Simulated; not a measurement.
# Be3WSe4, HSE06: a self-consistent calculation at fixed positions

Program: an electronic-structure code (development build), plane waves with its own PAW datasets. The cell is a crystal's, with a point defect. It was generated, and needn't be a real material.

## Input

Lengths are in Å, energies in eV and positions fractional. Keys for the starting density, mixing and convergence are left out.

```yaml
crystal:
  lattice:
    - [-2.488541, 2.573748, 5.075197]
    - [2.683134, -2.615381, 5.19331]
    - [2.649243, 2.657969, 0.03824]
  atoms:
    - { symbol: Be, position: [0.014981, 0.010518, 0.995779] }
    - { symbol: Be, position: [0.014976, 0.508429, 0.521321] }
    - { symbol: Be, position: [0.482624, 0.022698, 0.48917] }
    - { symbol: W, position: [0.498639, 0.515006, 0.987924] }
    - { symbol: Se, position: [0.130266, 0.095291, 0.508741] }
    - { symbol: Se, position: [0.133207, 0.637817, 0.029045] }
    - { symbol: Se, position: [0.623923, 0.118196, 0.975545] }
    - { symbol: Se, position: [0.636309, 0.622594, 0.481239] }
kpoints:
  mp_grid: { grid: [2, 2, 3], shift: [0, 0, 0] }
magnetization:
  spin_polarized: false
scf:
  occupations: { method: fermi_dirac, width: 0.0107 }
hamiltonian:
  pseudopotentials: { kind: paw }
  xc: hse06
basis:
  ecutwfc: 420
```

## Result

The hybrid ran on the mesh above. Its free energy and density were then corrected to a 3×3×5 mesh, by adding the change that a PBE run showed between the two meshes.

- Free energy: -32546.4472 eV per cell, -4068.3059 eV per atom (its zero depends on the PAW datasets)
- Valence electrons: 84
- k-points at the start of the run: 8
- Spin: not polarised

Electrons near each atom are the smooth valence density's integral over a sphere (radii in Å: Be 1.31, W 1.40, Se 1.40). The spheres may overlap, only waves up to 11 Å⁻¹ are summed, and the values aren't ionic charges.

| Atom | Electrons |
|---|---|
| Be 1 | 2.23 |
| Be 2 | 1.91 |
| Be 3 | 2.16 |
| W 4 | 13.24 |
| Se 5 | 15.34 |
| Se 6 | 15.66 |
| Se 7 | 15.37 |
| Se 8 | 15.74 |

Long-wave Fourier components of the smooth valence density, as its integral over the cell times exp(-iG·r), in electrons:

| h k l | d, Å | Re | Im |
|---|---|---|---|
| 0 1 0 | 6.055 | -7.49 | 4.05 |
| 1 0 0 | 5.872 | -10.5 | -0.69 |
| 1 1 0 | 5.131 | 12.2 | -0.84 |
| 0 0 1 | 3.752 | 8.01 | -0.36 |
| 1 -1 0 | 3.662 | 7.89 | -2.91 |
| 0 1 1 | 3.203 | -3.65 | 3.65 |
| 1 0 1 | 3.183 | -9.38 | -2.43 |
| 0 1 -1 | 3.176 | -11.5 | -3.16 |
| 1 0 -1 | 3.140 | -6.79 | 1.10 |
| 1 2 0 | 3.139 | -6.04 | 1.28 |
| 2 1 0 | 3.062 | -3.39 | -3.31 |
| 1 1 1 | 3.059 | 8.62 | 43.2 |
| 0 2 0 | 3.027 | 12.5 | -44.7 |
| 1 1 -1 | 2.999 | 9.06 | 41.9 |

This state isn't known to be the ground state.
